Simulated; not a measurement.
# LiPtGe2, PBE: a self-consistent calculation at fixed positions

Program: an electronic-structure code (development build), plane waves with its own PAW datasets. The cell is a known structure type with other elements put in, then strained and with its atoms displaced. It was generated, and needn't be a real material.

## Input

Lengths are in Å, energies in eV and positions fractional. Keys for the starting density, mixing and convergence are left out.

```yaml
crystal:
  lattice:
    - [-0.010686, 2.919649, 2.933334]
    - [2.950358, -0.019891, 2.942538]
    - [2.943874, 2.92237, -0.013407]
  atoms:
    - { symbol: Li, position: [0.991551, 0.93513, 0.010003] }
    - { symbol: Pt, position: [0.512899, 0.489696, 0.518714] }
    - { symbol: Ge, position: [0.259242, 0.259002, 0.213975] }
    - { symbol: Ge, position: [0.750075, 0.72844, 0.760756] }
kpoints:
  mp_grid: { grid: [5, 5, 5], shift: [0.5, 0.0, 0.0] }
magnetization:
  spin_polarized: false
scf:
  occupations: { method: cold, width: 0.2249 }
  lower_state_search: "off"
hamiltonian:
  pseudopotentials: { kind: paw }
  xc: pbe
basis:
  ecutwfc: 420
```

## Result

- Free energy: -21317.6905 eV per cell, -5329.4226 eV per atom (its zero depends on the PAW datasets)
- Energy extrapolated to zero smearing: -21317.6896 eV per cell
- Valence electrons: 49
- k-points at the start of the run: 63
- Spin: not polarised

Electrons near each atom are the smooth valence density's integral over a sphere (radii in Å: Li 1.40, Pt 1.40, Ge 1.40). The spheres may overlap, only waves up to 11 Å⁻¹ are summed, and the values aren't ionic charges.

| Atom | Electrons |
|---|---|
| Li 1 | 3.50 |
| Pt 2 | 17.57 |
| Ge 3 | 13.43 |
| Ge 4 | 13.40 |

Long-wave Fourier components of the smooth valence density, as its integral over the cell times exp(-iG·r), in electrons:

| h k l | d, Å | Re | Im |
|---|---|---|---|
| 0 1 0 | 3.412 | -12.2 | -0.04 |
| 0 0 1 | 3.402 | -6.98 | 1.53 |
| 1 0 0 | 3.397 | -10.6 | 1.11 |
| 1 1 1 | 3.381 | -10.5 | 2.38 |
| 0 1 1 | 2.952 | -6.61 | -2.19 |
| 1 1 0 | 2.945 | -6.70 | 0.49 |
| 1 0 1 | 2.931 | -6.70 | -3.06 |
| 1 0 -1 | 2.086 | 23.0 | -1.17 |
| 1 -1 0 | 2.086 | 23.1 | -2.55 |
| 0 1 -1 | 2.085 | 22.6 | 1.35 |
| 1 2 1 | 2.083 | 22.7 | 2.53 |
| 1 1 2 | 2.074 | 22.5 | 1.27 |
| 2 1 1 | 2.069 | 22.8 | 0.11 |
| 0 2 1 | 1.782 | -3.42 | 0.99 |

This state isn't known to be the ground state.
